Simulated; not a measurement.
# Sr4Ga24B, PBE: a self-consistent calculation at fixed positions

Program: an electronic-structure code (development build), plane waves with its own PAW datasets. The cell is a crystal's, with a point defect. It was generated, and needn't be a real material.

## Input

Lengths are in Å, energies in eV and positions fractional. Keys for the starting density, mixing and convergence are left out.

```yaml
crystal:
  lattice:
    - [5.176635, 5.239817, -5.054547]
    - [-5.144614, 5.131305, 4.978057]
    - [5.256459, -0.022235, 5.112136]
  atoms:
    - { symbol: Sr, position: [0.000643, 0.021257, 0.991836] }
    - { symbol: Sr, position: [0.50024, 0.497563, 0.002801] }
    - { symbol: Sr, position: [0.750266, 0.24704, 0.50443] }
    - { symbol: Sr, position: [0.253292, 0.743944, 0.487611] }
    - { symbol: Ga, position: [0.310489, 0.175559, 0.34476] }
    - { symbol: Ga, position: [0.817511, 0.680986, 0.362067] }
    - { symbol: Ga, position: [0.080691, 0.427468, 0.857968] }
    - { symbol: Ga, position: [0.5828, 0.927154, 0.840776] }
    - { symbol: Ga, position: [0.416865, 0.07872, 0.141394] }
    - { symbol: Ga, position: [0.91601, 0.56869, 0.155487] }
    - { symbol: Ga, position: [0.172247, 0.322505, 0.665737] }
    - { symbol: Ga, position: [0.671097, 0.824005, 0.636186] }
    - { symbol: Ga, position: [0.446409, 0.07556, 0.855396] }
    - { symbol: Ga, position: [0.942577, 0.580966, 0.846148] }
    - { symbol: Ga, position: [0.169259, 0.315477, 0.356514] }
    - { symbol: Ga, position: [0.671385, 0.837611, 0.359446] }
    - { symbol: Ga, position: [0.320677, 0.172086, 0.645059] }
    - { symbol: Ga, position: [0.818187, 0.678744, 0.651198] }
    - { symbol: Ga, position: [0.085578, 0.433195, 0.157015] }
    - { symbol: Ga, position: [0.596026, 0.936926, 0.145304] }
    - { symbol: Ga, position: [0.12228, 0.107388, 0.497641] }
    - { symbol: Ga, position: [0.60122, 0.594317, 0.496121] }
    - { symbol: Ga, position: [0.857247, 0.351294, 0.998272] }
    - { symbol: Ga, position: [0.357896, 0.86245, 0.992993] }
    - { symbol: Ga, position: [0.404703, 0.388733, 0.503374] }
    - { symbol: Ga, position: [0.892214, 0.889996, 0.476943] }
    - { symbol: Ga, position: [0.624522, 0.14256, 0.014044] }
    - { symbol: Ga, position: [0.152695, 0.65705, 0.997674] }
    - { symbol: B, position: [0.086632, 0.769307, 0.7639] }
kpoints:
  mp_grid: { grid: [2, 2, 3], shift: [0.5, 0.5, 0.0] }
magnetization:
  spin_polarized: false
scf:
  occupations: { method: fermi_dirac }
  lower_state_search: "off"
hamiltonian:
  pseudopotentials: { kind: paw }
  xc: pbe
basis:
  ecutwfc: 420
```

## Result

- Free energy: -105078.0448 eV per cell, -3623.3809 eV per atom (its zero depends on the PAW datasets)
- Energy extrapolated to zero smearing: -105077.9369 eV per cell
- Valence electrons: 355
- k-points at the start of the run: 6
- Spin: not polarised

Electrons near each atom are the smooth valence density's integral over a sphere (radii in Å: Sr 1.40, Ga 1.40, B 1.15). The spheres may overlap, only waves up to 11 Å⁻¹ are summed, and the values aren't ionic charges.

| Atom | Electrons |
|---|---|
| Sr 1 | 7.97 |
| Sr 2 | 7.97 |
| Sr 3 | 7.98 |
| Sr 4 | 8.06 |
| Ga 5 | 13.92 |
| Ga 6 | 13.83 |
| Ga 7 | 13.61 |
| Ga 8 | 13.50 |
| Ga 9 | 13.69 |
| Ga 10 | 13.13 |
| Ga 11 | 13.39 |
| Ga 12 | 13.70 |
| Ga 13 | 13.87 |
| Ga 14 | 13.61 |
| Ga 15 | 13.49 |
| Ga 16 | 13.60 |
| Ga 17 | 13.42 |
| Ga 18 | 13.34 |
| Ga 19 | 13.16 |
| Ga 20 | 13.32 |
| Ga 21 | 13.76 |
| Ga 22 | 13.35 |
| Ga 23 | 13.07 |
| Ga 24 | 13.36 |
| Ga 25 | 13.30 |
| Ga 26 | 13.52 |
| Ga 27 | 13.93 |
| Ga 28 | 13.32 |
| B 29 | 2.83 |

Long-wave Fourier components of the smooth valence density, as its integral over the cell times exp(-iG·r), in electrons:

| h k l | d, Å | Re | Im |
|---|---|---|---|
| 1 0 0 | 8.473 | -0.38 | -2.31 |
| 0 1 0 | 8.353 | 3.64 | -0.30 |
| 0 0 1 | 7.329 | -1.18 | 1.28 |
| 1 -1 0 | 7.193 | 0.51 | -1.11 |
| 1 0 1 | 5.575 | 2.71 | -2.59 |
| 0 1 -1 | 5.569 | 4.60 | -1.90 |
| 1 0 -1 | 5.512 | -2.58 | -3.64 |
| 0 1 1 | 5.451 | -2.35 | -4.24 |
| 1 -1 1 | 5.208 | -125 | -3.55 |
| 1 1 0 | 5.185 | -129 | 4.80 |
| 1 -1 -1 | 5.063 | -126 | 4.46 |
| 2 -1 0 | 4.378 | -3.64 | 0.64 |
| 1 -2 0 | 4.328 | -1.25 | 4.59 |
| 1 1 -1 | 4.246 | 2.48 | 4.09 |

This state isn't known to be the ground state.
